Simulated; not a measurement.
# Ni4B4Ca3C3, a composed functional: a self-consistent calculation at fixed positions

Program: an electronic-structure code (development build), plane waves with its own PAW datasets. The cell is a known structure type with other elements put in, then strained and with its atoms displaced. It was generated, and needn't be a real material.

## Input

Lengths are in Å, energies in eV and positions fractional. Keys for the starting density, mixing and convergence are left out.

```yaml
crystal:
  lattice:
    - [0.062956, 3.436262, 0.042924]
    - [3.642422, 0.062956, -0.029519]
    - [1.959036, 1.59497, -12.60535]
  atoms:
    - { symbol: Ni, position: [0.097717, 0.601553, 0.798951] }
    - { symbol: Ni, position: [0.604677, 0.09818, 0.79694] }
    - { symbol: Ni, position: [0.900188, 0.403238, 0.20284] }
    - { symbol: Ni, position: [0.399897, 0.891583, 0.201091] }
    - { symbol: B, position: [0.145214, 0.14657, 0.704193] }
    - { symbol: B, position: [0.856423, 0.854206, 0.291788] }
    - { symbol: B, position: [0.561505, 0.556461, 0.884112] }
    - { symbol: B, position: [0.438894, 0.44178, 0.113041] }
    - { symbol: Ca, position: [0.99487, 0.004762, 0.998315] }
    - { symbol: C, position: [0.201851, 0.210537, 0.591958] }
    - { symbol: C, position: [0.792334, 0.801027, 0.407259] }
    - { symbol: C, position: [0.501412, 0.494731, 0.999331] }
    - { symbol: Ca, position: [0.300047, 0.292563, 0.399666] }
    - { symbol: Ca, position: [0.69561, 0.693747, 0.596895] }
kpoints:
  mp_grid: { grid: [5, 5, 2], shift: [0.5, 0.5, 0.0] }
magnetization:
  spin_polarized: false
scf:
  occupations: { method: fermi_dirac }
  lower_state_search: "off"
hamiltonian:
  pseudopotentials: { kind: paw }
  xc: { exchange: r2scan, correlation: pbe }
basis:
  ecutwfc: 500
```

## Result

- Free energy: -30228.3163 eV per cell, -2159.1654 eV per atom (its zero depends on the PAW datasets)
- Energy extrapolated to zero smearing: -30228.2248 eV per cell
- Valence electrons: 126
- k-points at the start of the run: 26
- Spin: not polarised

Electrons near each atom are the smooth valence density's integral over a sphere (radii in Å: Ni 1.38, B 1.15, Ca 1.40, C 1.06). The spheres may overlap, only waves up to 11 Å⁻¹ are summed, and the values aren't ionic charges.

| Atom | Electrons |
|---|---|
| Ni 1 | 18.14 |
| Ni 2 | 18.12 |
| Ni 3 | 18.14 |
| Ni 4 | 18.14 |
| B 5 | 3.52 |
| B 6 | 3.46 |
| B 7 | 3.49 |
| B 8 | 3.49 |
| Ca 9 | 8.67 |
| C 10 | 3.99 |
| C 11 | 3.93 |
| C 12 | 4.35 |
| Ca 13 | 8.71 |
| Ca 14 | 8.71 |

Long-wave Fourier components of the smooth valence density, as its integral over the cell times exp(-iG·r), in electrons:

| h k l | d, Å | Re | Im |
|---|---|---|---|
| 0 0 1 | 12.608 | 15.1 | -0.04 |
| 0 0 2 | 6.304 | -38.3 | 0.21 |
| 0 0 3 | 4.203 | -32.5 | 0.43 |
| 0 1 1 | 3.612 | 0.58 | 0.89 |
| 0 1 0 | 3.594 | -0.38 | 0.57 |
| 1 0 0 | 3.414 | 0.38 | 0.67 |
| 1 0 1 | 3.391 | -0.04 | 0.44 |
| 0 1 2 | 3.362 | 5.17 | -0.16 |
| 0 1 -1 | 3.320 | 3.85 | -0.13 |
| 1 0 -1 | 3.207 | 5.48 | -0.10 |
| 0 0 4 | 3.152 | 13.9 | -0.16 |
| 1 0 2 | 3.151 | 3.79 | 0.49 |
| 0 1 3 | 2.976 | -2.82 | -3.34 |
| 0 1 -2 | 2.928 | -2.85 | -1.42 |

This state isn't known to be the ground state.
